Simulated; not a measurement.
# Hg4As6I2, r2SCAN: a self-consistent calculation at fixed positions

Program: an electronic-structure code (development build), plane waves with its own PAW datasets. The cell is a slab in vacuum. It was generated, and needn't be a real material.

## Input

Lengths are in Å, energies in eV and positions fractional. Keys for the starting density, mixing and convergence are left out.

```yaml
crystal:
  lattice:
    - [6.363712, 0.0, 0.0]
    - [0.789032, 7.79304, 0.0]
    - [0.0, 0.0, 14.968795]
  atoms:
    - { symbol: Hg, position: [0.108306, 0.737809, 0.024894] }
    - { symbol: Hg, position: [0.467581, 0.876658, 0.242335] }
    - { symbol: Hg, position: [0.886058, 0.316873, 0.122841] }
    - { symbol: Hg, position: [0.269944, 0.330172, 0.314152] }
    - { symbol: As, position: [0.931492, 0.146527, 0.348996] }
    - { symbol: As, position: [0.74386, 0.545265, 0.255252] }
    - { symbol: As, position: [0.844139, 0.020577, 0.217854] }
    - { symbol: As, position: [0.033146, 0.611402, 0.317952] }
    - { symbol: As, position: [0.113722, 0.873724, 0.203758] }
    - { symbol: As, position: [0.638103, 0.351513, 0.380999] }
    - { symbol: I, position: [0.638237, 0.785106, 0.045669] }
    - { symbol: I, position: [0.300828, 0.291744, 0.133395] }
kpoints:
  mp_grid: { grid: [3, 3, 1], shift: [0.0, 0.5, 0.0] }
magnetization:
  spin_polarized: false
scf:
  occupations: { method: gaussian, width: 0.0351 }
  lower_state_search: "off"
hamiltonian:
  pseudopotentials: { kind: paw }
  xc: r2scan
basis:
  ecutwfc: 500
```

## Result

- Free energy: -99549.3107 eV per cell, -8295.7759 eV per atom (its zero depends on the PAW datasets)
- Energy extrapolated to zero smearing: -99549.3068 eV per cell
- Valence electrons: 204
- k-points at the start of the run: 5
- Spin: not polarised

Electrons near each atom are the smooth valence density's integral over a sphere (radii in Å: Hg 1.40, As 1.40, I 1.40). The spheres may overlap, only waves up to 11 Å⁻¹ are summed, and the values aren't ionic charges.

| Atom | Electrons |
|---|---|
| Hg 1 | 18.47 |
| Hg 2 | 18.64 |
| Hg 3 | 18.59 |
| Hg 4 | 18.73 |
| As 5 | 14.15 |
| As 6 | 14.19 |
| As 7 | 14.71 |
| As 8 | 14.16 |
| As 9 | 14.68 |
| As 10 | 14.04 |
| I 11 | 15.06 |
| I 12 | 15.18 |

Long-wave Fourier components of the smooth valence density, as the integral over the cell of the density times exp(-iG·r), in electrons:

| h k l | d, Å | Re | Im |
|---|---|---|---|
| 0 0 1 | 14.969 | 34.9 | -150 |
| 0 1 0 | 7.793 | -5.61 | -2.71 |
| 0 0 2 | 7.484 | -52.3 | -10.9 |
| 0 1 1 | 6.912 | -4.85 | 31.9 |
| 0 1 -1 | 6.912 | 23.5 | 28.9 |
| 1 0 0 | 6.331 | 27.1 | 5.54 |
| 1 0 1 | 5.831 | 13.1 | -23.1 |
| 1 0 -1 | 5.831 | 4.51 | 13.4 |
| 0 1 2 | 5.398 | 5.21 | -1.74 |
| 0 1 -2 | 5.398 | -22.0 | 31.0 |
| 1 1 0 | 5.176 | 1.80 | -1.93 |
| 0 0 3 | 4.990 | 31.1 | 5.17 |
| 1 1 1 | 4.892 | -16.1 | -1.25 |
| 1 1 -1 | 4.892 | -2.08 | -2.88 |

This state isn't known to be the ground state.
